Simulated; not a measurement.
# Cu12Zn4, r2SCAN: a self-consistent calculation at fixed positions

Program: an electronic-structure code (development build), plane waves with its own PAW datasets. The cell is a known structure type with other elements put in, at an estimated volume. It was generated, and needn't be a real material.

## Input

Lengths are in Å, energies in eV and positions fractional. Keys for the starting density, mixing and convergence are left out.

```yaml
crystal:
  lattice:
    - [0.0, 5.143186, 0.0]
    - [7.666432, -2.571593, 0.0]
    - [0.0, 0.0, -5.151474]
  atoms:
    - { symbol: Cu, position: [0.119, 0.238, 0.0] }
    - { symbol: Cu, position: [0.381, 0.762, 0.5] }
    - { symbol: Cu, position: [0.881, 0.762, 0.0] }
    - { symbol: Cu, position: [0.619, 0.238, 0.5] }
    - { symbol: Zn, position: [0.367, 0.734, 0.0] }
    - { symbol: Zn, position: [0.133, 0.266, 0.5] }
    - { symbol: Zn, position: [0.633, 0.266, 0.0] }
    - { symbol: Zn, position: [0.867, 0.734, 0.5] }
    - { symbol: Cu, position: [0.5, 0.5, 0.75] }
    - { symbol: Cu, position: [0.0, 0.5, 0.25] }
    - { symbol: Cu, position: [0.5, 0.5, 0.25] }
    - { symbol: Cu, position: [0.0, 0.5, 0.75] }
    - { symbol: Cu, position: [0.19, 0.0, 0.69] }
    - { symbol: Cu, position: [0.31, 0.0, 0.19] }
    - { symbol: Cu, position: [0.81, 0.0, 0.31] }
    - { symbol: Cu, position: [0.69, 0.0, 0.81] }
kpoints:
  mp_grid: { grid: [4, 3, 4], shift: [0.0, 0.5, 0.0] }
magnetization:
  spin_polarized: false
scf:
  occupations: { method: fermi_dirac, width: 0.0135 }
  lower_state_search: "off"
hamiltonian:
  pseudopotentials: { kind: paw }
  xc: r2scan
basis:
  ecutwfc: 500
```

## Result

- Free energy: -92878.0973 eV per cell, -5804.8811 eV per atom (its zero depends on the PAW datasets)
- Energy extrapolated to zero smearing: -92878.0958 eV per cell
- Valence electrons: 276
- k-points at the start of the run: 21
- Spin: not polarised

Electrons near each atom are the smooth valence density's integral over a sphere (radii in Å: Cu 1.40, Zn 1.40). The spheres may overlap, only waves up to 11 Å⁻¹ are summed, and the values aren't ionic charges.

| Atom | Electrons |
|---|---|
| Cu 1 | 18.69 |
| Cu 2 | 18.69 |
| Cu 3 | 18.69 |
| Cu 4 | 18.69 |
| Zn 5 | 11.63 |
| Zn 6 | 11.63 |
| Zn 7 | 11.63 |
| Zn 8 | 11.63 |
| Cu 9 | 18.78 |
| Cu 10 | 18.78 |
| Cu 11 | 18.78 |
| Cu 12 | 18.78 |
| Cu 13 | 18.73 |
| Cu 14 | 18.73 |
| Cu 15 | 18.73 |
| Cu 16 | 18.73 |

Long-wave Fourier components of the smooth valence density, as its integral over the cell times exp(-iG·r), in electrons:

| h k l | d, Å | Re | Im |
|---|---|---|---|
| 0 1 0 | 7.666 | 0.97 | 0.00 |
| 0 2 0 | 3.833 | 27.6 | 0.00 |
| 1 0 1 | 3.541 | 12.7 | 0.00 |
| 1 0 -1 | 3.541 | 12.7 | 0.00 |
| 1 -1 1 | 3.541 | 12.7 | 0.00 |
| 1 -1 -1 | 3.541 | 12.7 | 0.00 |
| 1 1 1 | 2.965 | -17.0 | 0.00 |
| 1 1 -1 | 2.965 | -17.0 | 0.00 |
| 1 -2 1 | 2.965 | -17.0 | 0.00 |
| 1 -2 -1 | 2.965 | -17.0 | 0.00 |
| 0 0 2 | 2.576 | -8.51 | 0.00 |
| 2 -1 0 | 2.572 | -8.51 | 0.00 |
| 0 3 0 | 2.555 | -2.95 | 0.00 |
| 0 1 2 | 2.442 | 15.1 | 0.00 |

This state isn't known to be the ground state.
